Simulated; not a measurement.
# Au2Re2O4, r2SCAN: a self-consistent calculation at fixed positions

Program: an electronic-structure code (development build), plane waves with its own PAW datasets. The cell is a known structure type with other elements put in, at an estimated volume. It was generated, and needn't be a real material.

## Input

Lengths are in Å, energies in eV and positions fractional. Keys for the starting density, mixing and convergence are left out.

```yaml
crystal:
  lattice:
    - [1.662981, 2.880363, 0.0]
    - [-1.662981, 2.880363, 0.0]
    - [0.0, 0.0, 11.498325]
  atoms:
    - { symbol: Au, position: [0.3333, 0.3334, 0.25] }
    - { symbol: Au, position: [0.6666, 0.6667, 0.75] }
    - { symbol: Re, position: [0.0, 0.0, 0.0] }
    - { symbol: Re, position: [0.0, 0.0, 0.5] }
    - { symbol: O, position: [0.3333, 0.3334, 0.0816] }
    - { symbol: O, position: [0.6666, 0.6667, 0.5816] }
    - { symbol: O, position: [0.3333, 0.3334, 0.4184] }
    - { symbol: O, position: [0.6667, 0.6667, 0.9184] }
kpoints:
  mp_grid: { grid: [6, 6, 2], shift: [0.0, 0.0, 0.5] }
magnetization:
  spin_polarized: false
scf:
  occupations: { method: fermi_dirac }
  lower_state_search: "off"
hamiltonian:
  pseudopotentials: { kind: paw }
  xc: r2scan
basis:
  ecutwfc: 500
```

## Result

- Free energy: -50354.2386 eV per cell, -6294.2798 eV per atom (its zero depends on the PAW datasets)
- Energy extrapolated to zero smearing: -50354.0445 eV per cell
- Valence electrons: 92
- k-points at the start of the run: 36
- Spin: not polarised

Electrons near each atom are the smooth valence density's integral over a sphere (radii in Å: Au 1.40, Re 1.40, O 0.95). The spheres may overlap, only waves up to 11 Å⁻¹ are summed, and the values aren't ionic charges.

| Atom | Electrons |
|---|---|
| Au 1 | 18.14 |
| Au 2 | 18.14 |
| Re 3 | 13.62 |
| Re 4 | 13.62 |
| O 5 | 5.81 |
| O 6 | 5.81 |
| O 7 | 5.81 |
| O 8 | 5.81 |

Long-wave Fourier components of the smooth valence density, as its integral over the cell times exp(-iG·r), in electrons:

| h k l | d, Å | Re | Im |
|---|---|---|---|
| 0 0 2 | 5.749 | 3.26 | 0.00 |
| 0 1 0 | 2.880 | -4.04 | 0.01 |
| 1 0 0 | 2.880 | -4.03 | 0.00 |
| 1 1 0 | 2.880 | -4.03 | 0.00 |
| 0 0 4 | 2.875 | 30.5 | 0.00 |
| 0 1 1 | 2.794 | -26.0 | 0.01 |
| 0 1 -1 | 2.794 | 26.0 | -0.01 |
| 1 0 1 | 2.794 | -26.0 | -0.01 |
| 1 0 -1 | 2.794 | 26.0 | 0.01 |
| 1 1 1 | 2.794 | 26.0 | 0.00 |
| 1 1 -1 | 2.794 | -26.0 | 0.00 |
| 0 1 2 | 2.575 | 19.7 | 0.00 |
| 0 1 -2 | 2.575 | 19.7 | 0.00 |
| 1 0 2 | 2.575 | 19.7 | 0.00 |

This state isn't known to be the ground state.
